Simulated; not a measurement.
# Tl3Nd3Mg3, PBE +U: a self-consistent calculation at fixed positions

Program: an electronic-structure code (development build), plane waves with its own PAW datasets. The cell is a known structure type with other elements put in, then strained and with its atoms displaced. It was generated, and needn't be a real material.

## Input

Lengths are in Å, energies in eV and positions fractional. Keys for the starting density, mixing and convergence are left out.

```yaml
crystal:
  lattice:
    - [3.814574, 6.465684, 0.004352]
    - [-3.771422, 6.44077, -0.011546]
    - [0.009742, -0.002545, 4.627236]
  atoms:
    - { symbol: Tl, position: [0.326768, 0.339845, 0.506287] }
    - { symbol: Tl, position: [0.666574, 0.664082, 0.510031] }
    - { symbol: Tl, position: [0.01093, 0.999845, 0.00176] }
    - { symbol: Nd, position: [0.571277, 0.43072, 0.997037] }
    - { symbol: Nd, position: [0.435573, 0.995301, 0.97869] }
    - { symbol: Nd, position: [0.015896, 0.561699, 0.989707] }
    - { symbol: Mg, position: [0.232012, 0.762555, 0.509282] }
    - { symbol: Mg, position: [0.759775, 0.9916, 0.508196] }
    - { symbol: Mg, position: [0.000733, 0.241738, 0.491248] }
kpoints:
  mp_grid: { grid: [3, 3, 4], shift: [0.5, 0.5, 0.5] }
magnetization:
  spin_polarized: false
scf:
  occupations: { method: methfessel_paxton, width: 0.0148 }
hamiltonian:
  pseudopotentials: { kind: paw }
  xc: pbe
  hubbard:
    projectors: all-electron-ortho-atomic
    sites: [{ species: Nd, l: f, u_eff: 3.89 }]
basis:
  ecutwfc: 420
```

## Result

- Free energy: -62087.9742 eV per cell, -6898.6638 eV per atom (its zero depends on the PAW datasets)
- Energy extrapolated to zero smearing: -62087.9742 eV per cell
- Valence electrons: 111
- k-points at the start of the run: 18
- Spin: not polarised

Electrons near each atom are the smooth valence density's integral over a sphere (radii in Å: Tl 1.40, Nd 1.40, Mg 1.40). The spheres may overlap, only waves up to 11 Å⁻¹ are summed, and the values aren't ionic charges.

| Atom | Electrons |
|---|---|
| Tl 1 | 11.57 |
| Tl 2 | 11.55 |
| Tl 3 | 11.51 |
| Nd 4 | 11.57 |
| Nd 5 | 11.58 |
| Nd 6 | 11.58 |
| Mg 7 | 9.02 |
| Mg 8 | 8.98 |
| Mg 9 | 9.01 |

Eigenvalues of the Hubbard occupation matrices (for one spin):

- Nd 4 4f: 0.00 0.00 0.01 0.01 0.01 0.74 0.99
- Nd 5 4f: 0.00 0.01 0.01 0.01 0.01 0.74 0.98
- Nd 6 4f: 0.00 0.00 0.01 0.01 0.01 0.73 0.99

Long-wave Fourier components of the smooth valence density, as its integral over the cell times exp(-iG·r), in electrons:

| h k l | d, Å | Re | Im |
|---|---|---|---|
| 1 0 0 | 6.559 | 1.40 | -1.70 |
| 0 1 0 | 6.521 | -0.01 | 0.46 |
| 1 1 0 | 6.453 | 0.50 | -0.12 |
| 0 0 1 | 4.627 | -5.58 | 3.51 |
| 1 -1 0 | 3.793 | 8.95 | 2.06 |
| 1 0 1 | 3.786 | 1.14 | -2.40 |
| 0 1 -1 | 3.781 | 3.03 | -0.96 |
| 1 0 -1 | 3.776 | 0.52 | 0.64 |
| 0 1 1 | 3.766 | 0.47 | -0.29 |
| 1 1 -1 | 3.762 | 2.69 | 0.96 |
| 1 1 1 | 3.758 | 1.77 | -1.88 |
| 2 1 0 | 3.753 | 10.5 | -1.06 |
| 1 2 0 | 3.732 | 8.15 | 0.64 |
| 2 0 0 | 3.279 | 8.93 | -4.07 |

A later search on this cell and these settings reached a state 3.6 meV per atom lower, so the state above isn't the ground state.
